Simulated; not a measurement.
# Ti2O4, RPBE +U with spin-orbit coupling: a self-consistent calculation at fixed positions

Program: an electronic-structure code (development build), plane waves with its own PAW datasets. The cell is strained, with displaced atoms. It was generated, and needn't be a real material.

## Input

Lengths are in Å, energies in eV and positions fractional. Keys for the starting density, mixing and convergence are left out.

```yaml
crystal:
  lattice:
    - [-1.83665195, 1.95122634, 4.83299863]
    - [1.87448659, -1.83265437, 4.80090745]
    - [1.80433962, 1.80034204, -4.78586908]
  atoms:
    - { symbol: Ti, position: [0.99667353, 0.99300061, 0.98199044], spin: 1, spin_axis: [0.33276, 0.33203, -0.88263] }
    - { symbol: Ti, position: [0.74751505, 0.25085208, 0.49451251], spin: 1, spin_axis: [0.33276, 0.33203, -0.88263] }
    - { symbol: O, position: [0.16700614, 0.17732024, 0.98912267] }
    - { symbol: O, position: [0.92184003, 0.4255011, 0.4957089] }
    - { symbol: O, position: [0.56887954, 0.07870266, 0.51062643] }
    - { symbol: O, position: [0.81143762, 0.81785522, 0.98794987] }
kpoints:
  mp_grid: { grid: [5, 5, 7], shift: [0.5, 0.0, 0.5] }
magnetization:
  noncollinear: true
  spin_orbit: true
scf:
  occupations: { method: methfessel_paxton, width: 0.0205 }
hamiltonian:
  pseudopotentials: { kind: paw_fr }
  xc: rpbe
  hubbard:
    projectors: all-electron-ortho-atomic
    sites: [{ species: Ti, l: d, u_eff: 4.23 }]
basis:
  ecutwfc: 420
```

## Result

- Free energy: -7281.8715 eV per cell, -1213.6452 eV per atom (its zero depends on the PAW datasets)
- Energy extrapolated to zero smearing: -7281.8715 eV per cell
- Valence electrons: 48
- k-points at the start of the run: 175
- Spin: spinor wavefunctions, with every site's spin moment under 0.01 μB

Electrons near each atom are the smooth valence density's integral over a sphere (radii in Å: Ti 1.40, O 0.95). The spheres may overlap, only waves up to 11 Å⁻¹ are summed, and the values aren't ionic charges.

| Atom | Electrons |
|---|---|
| Ti 1 | 12.92 |
| Ti 2 | 12.91 |
| O 3 | 5.97 |
| O 4 | 5.99 |
| O 5 | 5.93 |
| O 6 | 5.95 |

Eigenvalues of the Hubbard occupation matrices (spin and orbital together):

- Ti 1 3d: 0.11 0.11 0.17 0.17 0.20 0.20 0.26 0.26 0.34 0.34
- Ti 2 3d: 0.11 0.11 0.18 0.18 0.19 0.19 0.26 0.26 0.34 0.34

Long-wave Fourier components of the smooth valence density, as its integral over the cell times exp(-iG·r), in electrons:

| h k l | d, Å | Re | Im |
|---|---|---|---|
| 1 1 -1 | 4.816 | 0.01 | -0.05 |
| 1 0 0 | 3.525 | 12.0 | 12.9 |
| 0 1 -1 | 3.466 | 12.3 | 11.2 |
| 0 1 0 | 3.446 | 12.0 | -12.0 |
| 1 0 -1 | 3.427 | 12.2 | -12.5 |
| 1 -1 0 | 2.649 | 0.00 | -0.19 |
| 0 0 1 | 2.603 | -0.05 | 1.28 |
| 2 1 -1 | 2.470 | -2.24 | 0.92 |
| 1 2 -1 | 2.429 | -1.33 | -1.97 |
| 1 2 -2 | 2.409 | -2.38 | 1.29 |
| 2 1 -2 | 2.409 | -0.85 | -2.46 |
| 2 2 -2 | 2.408 | 8.25 | -1.00 |
| 2 0 -1 | 2.333 | 2.16 | -1.10 |
| 1 1 0 | 2.313 | 2.44 | -0.03 |

This state isn't known to be the ground state.
